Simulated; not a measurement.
# Bi2P2F8, r2SCAN: a self-consistent calculation at fixed positions

Program: an electronic-structure code (development build), plane waves with its own PAW datasets. The cell is a known structure type with other elements put in, then strained and with its atoms displaced. It was generated, and needn't be a real material.

## Input

Lengths are in Å, energies in eV and positions fractional. Keys for the starting density, mixing and convergence are left out.

```yaml
crystal:
  lattice:
    - [4.892127, -0.078648, 0.056624]
    - [-0.113884, 7.236197, -0.029274]
    - [-0.46323, -0.011041, 4.97939]
  atoms:
    - { symbol: Bi, position: [0.172897, 0.252644, 0.201959] }
    - { symbol: Bi, position: [0.878064, 0.728393, 0.825681] }
    - { symbol: P, position: [0.328082, 0.738217, 0.283286] }
    - { symbol: P, position: [0.645369, 0.263605, 0.700415] }
    - { symbol: F, position: [0.660005, 0.783129, 0.217453] }
    - { symbol: F, position: [0.358755, 0.274856, 0.771034] }
    - { symbol: F, position: [0.598285, 0.227222, 0.367049] }
    - { symbol: F, position: [0.396366, 0.726863, 0.625091] }
    - { symbol: F, position: [0.213421, 0.576131, 0.20269] }
    - { symbol: F, position: [0.786975, 0.084853, 0.813816] }
    - { symbol: F, position: [0.780533, 0.415555, 0.831595] }
    - { symbol: F, position: [0.207175, 0.930498, 0.204912] }
kpoints:
  mp_grid: { grid: [4, 3, 4], shift: [0.0, 0.0, 0.0] }
magnetization:
  spin_polarized: false
scf:
  occupations: { method: fermi_dirac }
  lower_state_search: "off"
hamiltonian:
  pseudopotentials: { kind: paw }
  xc: r2scan
basis:
  ecutwfc: 500
```

## Result

- Free energy: -32799.7699 eV per cell, -2733.3142 eV per atom (its zero depends on the PAW datasets)
- Energy extrapolated to zero smearing: -32799.6895 eV per cell
- Valence electrons: 96
- k-points at the start of the run: 26
- Spin: not polarised

Electrons near each atom are the smooth valence density's integral over a sphere (radii in Å: Bi 1.40, P 1.39, F 0.96). The spheres may overlap, only waves up to 11 Å⁻¹ are summed, and the values aren't ionic charges.

| Atom | Electrons |
|---|---|
| Bi 1 | 12.95 |
| Bi 2 | 12.89 |
| P 3 | 9.98 |
| P 4 | 10.79 |
| F 5 | 6.79 |
| F 6 | 6.94 |
| F 7 | 6.83 |
| F 8 | 6.77 |
| F 9 | 7.09 |
| F 10 | 6.85 |
| F 11 | 7.04 |
| F 12 | 6.88 |

Long-wave Fourier components of the smooth valence density, as its integral over the cell times exp(-iG·r), in electrons:

| h k l | d, Å | Re | Im |
|---|---|---|---|
| 0 1 0 | 7.233 | -2.11 | -0.95 |
| 0 0 1 | 4.984 | 9.47 | -1.77 |
| 1 0 0 | 4.874 | -1.26 | -2.06 |
| 0 1 -1 | 4.119 | -0.42 | 5.43 |
| 1 -1 0 | 4.104 | 2.86 | -1.70 |
| 0 1 1 | 4.090 | -1.33 | -3.42 |
| 1 1 0 | 3.983 | -3.73 | 5.35 |
| 1 0 -1 | 3.636 | 35.9 | 1.94 |
| 0 2 0 | 3.617 | -32.3 | -1.57 |
| 1 0 1 | 3.352 | -10.8 | 3.19 |
| 1 -1 -1 | 3.273 | -2.32 | -1.40 |
| 1 1 -1 | 3.224 | -0.81 | -3.84 |
| 1 -1 1 | 3.073 | 16.1 | -3.23 |
| 1 1 1 | 3.010 | -14.7 | 3.90 |

This state isn't known to be the ground state.
